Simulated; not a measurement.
# Te6Cu2Ba2Y2, a composed functional: a self-consistent calculation at fixed positions

Program: an electronic-structure code (development build), plane waves with its own PAW datasets. The cell is a crystal's, with a point defect. It was generated, and needn't be a real material.

## Input

Lengths are in Å, energies in eV and positions fractional. Keys for the starting density, mixing and convergence are left out.

```yaml
crystal:
  lattice:
    - [4.428564, -0.011834, -0.053276]
    - [2.234054, -7.314258, -0.042405]
    - [0.136633, -0.024203, -10.894865]
  atoms:
    - { symbol: Te, position: [0.468335, 0.066153, 0.749589] }
    - { symbol: Cu, position: [0.53581, 0.937555, 0.250832] }
    - { symbol: Ba, position: [0.763838, 0.503728, 0.746099] }
    - { symbol: Ba, position: [0.256379, 0.493784, 0.251132] }
    - { symbol: Te, position: [0.34324, 0.283355, 0.946124] }
    - { symbol: Te, position: [0.627127, 0.722795, 0.445377] }
    - { symbol: Te, position: [0.637703, 0.730303, 0.062134] }
    - { symbol: Te, position: [0.35611, 0.276955, 0.556277] }
    - { symbol: "Y", position: [0.000174, 0.006971, 0.000682] }
    - { symbol: "Y", position: [0.009213, 0.998641, 0.503449] }
    - { symbol: Cu, position: [0.069045, 0.862631, 0.750352] }
    - { symbol: Te, position: [0.934101, 0.134836, 0.247927] }
kpoints:
  mp_grid: { grid: [4, 3, 2], shift: [0.5, 0.0, 0.5] }
magnetization:
  spin_polarized: false
scf:
  occupations: { method: fermi_dirac, width: 0.0703 }
  lower_state_search: "off"
hamiltonian:
  pseudopotentials: { kind: paw }
  xc: { exchange: rpw86, correlation: none }
basis:
  ecutwfc: 420
```

## Result

- Free energy: -74480.0824 eV per cell, -6206.6735 eV per atom (its zero depends on the PAW datasets)
- Energy extrapolated to zero smearing: -74480.0391 eV per cell
- Valence electrons: 176
- k-points at the start of the run: 12
- Spin: not polarised

Electrons near each atom are the smooth valence density's integral over a sphere (radii in Å: Te 1.40, Cu 1.40, Ba 1.40, Y 1.40). The spheres may overlap, only waves up to 11 Å⁻¹ are summed, and the values aren't ionic charges.

| Atom | Electrons |
|---|---|
| Te 1 | 14.34 |
| Cu 2 | 18.58 |
| Ba 3 | 7.35 |
| Ba 4 | 7.36 |
| Te 5 | 14.35 |
| Te 6 | 14.29 |
| Te 7 | 14.29 |
| Te 8 | 14.37 |
| Y 9 | 8.91 |
| Y 10 | 8.89 |
| Cu 11 | 18.52 |
| Te 12 | 14.37 |

Long-wave Fourier components of the smooth valence density, as its integral over the cell times exp(-iG·r), in electrons:

| h k l | d, Å | Re | Im |
|---|---|---|---|
| 0 0 1 | 10.892 | -0.35 | -0.46 |
| 0 1 0 | 7.308 | 44.0 | 3.93 |
| 0 1 1 | 6.081 | 7.28 | -2.32 |
| 0 1 -1 | 6.057 | -6.57 | 0.89 |
| 0 0 2 | 5.446 | -17.8 | -2.08 |
| 0 1 2 | 4.376 | -25.3 | -6.46 |
| 0 1 -2 | 4.358 | -25.8 | -4.96 |
| 1 1 0 | 4.244 | -19.9 | -0.10 |
| 1 0 0 | 4.231 | -17.4 | -2.95 |
| 1 1 1 | 3.988 | -19.7 | 9.16 |
| 1 0 1 | 3.974 | 21.4 | 10.5 |
| 1 1 -1 | 3.921 | 17.9 | -7.71 |
| 1 0 -1 | 3.915 | -18.1 | -10.3 |
| 0 2 0 | 3.654 | -5.00 | 9.22 |

This state isn't known to be the ground state.
